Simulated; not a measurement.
# Nb3Ag6, r2SCAN: a self-consistent calculation at fixed positions

Program: an electronic-structure code (development build), plane waves with its own PAW datasets. The cell is a known structure type with other elements put in, at an estimated volume. It was generated, and needn't be a real material.

## Input

Lengths are in Å, energies in eV and positions fractional. Keys for the starting density, mixing and convergence are left out.

```yaml
crystal:
  lattice:
    - [2.52784808, 4.37836113, 0.0]
    - [-2.52784808, 4.37836113, 0.0]
    - [0.0, 0.0, 6.94723568]
  atoms:
    - { symbol: Nb, position: [0.5, 0.5, 0.5] }
    - { symbol: Nb, position: [0.5, 0.0, 0.83333] }
    - { symbol: Nb, position: [0.0, 0.5, 0.16667] }
    - { symbol: Ag, position: [0.15926, 0.15926, 0.5] }
    - { symbol: Ag, position: [0.84074, 0.31852, 0.83333] }
    - { symbol: Ag, position: [0.68148, 0.15926, 0.16667] }
    - { symbol: Ag, position: [0.84074, 0.84074, 0.5] }
    - { symbol: Ag, position: [0.15926, 0.68148, 0.83333] }
    - { symbol: Ag, position: [0.31852, 0.84074, 0.16667] }
kpoints:
  mp_grid: { grid: [4, 4, 3], shift: [0.0, 0.0, 0.5] }
magnetization:
  spin_polarized: false
scf:
  occupations: { method: fermi_dirac, width: 0.0349 }
  lower_state_search: "off"
hamiltonian:
  pseudopotentials: { kind: paw }
  xc: r2scan
basis:
  ecutwfc: 500
```

## Result

- Free energy: -59309.3941 eV per cell, -6589.9327 eV per atom (its zero depends on the PAW datasets)
- Energy extrapolated to zero smearing: -59309.3890 eV per cell
- Valence electrons: 153
- k-points at the start of the run: 8
- Spin: not polarised

Electrons near each atom are the smooth valence density's integral over a sphere (radii in Å: Nb 1.40, Ag 1.40). The spheres may overlap, only waves up to 11 Å⁻¹ are summed, and the values aren't ionic charges.

| Atom | Electrons |
|---|---|
| Nb 1 | 11.19 |
| Nb 2 | 11.19 |
| Nb 3 | 11.19 |
| Ag 4 | 18.34 |
| Ag 5 | 18.34 |
| Ag 6 | 18.34 |
| Ag 7 | 18.34 |
| Ag 8 | 18.34 |
| Ag 9 | 18.34 |

Long-wave Fourier components of the smooth valence density, as its integral over the cell times exp(-iG·r), in electrons:

| h k l | d, Å | Re | Im |
|---|---|---|---|
| 0 1 0 | 4.378 | 11.1 | 0.00 |
| 1 0 0 | 4.378 | 11.1 | 0.00 |
| 1 1 0 | 4.378 | 11.1 | 0.00 |
| 0 1 1 | 3.704 | -5.50 | -9.53 |
| 0 1 -1 | 3.704 | -5.50 | 9.53 |
| 1 0 1 | 3.704 | -5.50 | 9.53 |
| 1 0 -1 | 3.704 | -5.50 | -9.53 |
| 1 1 1 | 3.704 | 11.0 | 0.00 |
| 1 1 -1 | 3.704 | 11.0 | 0.00 |
| 0 1 2 | 2.721 | 5.29 | -9.17 |
| 0 1 -2 | 2.721 | 5.29 | 9.17 |
| 1 0 2 | 2.721 | 5.29 | 9.17 |
| 1 0 -2 | 2.721 | 5.29 | -9.17 |
| 1 1 2 | 2.721 | -10.6 | 0.00 |

This state isn't known to be the ground state.
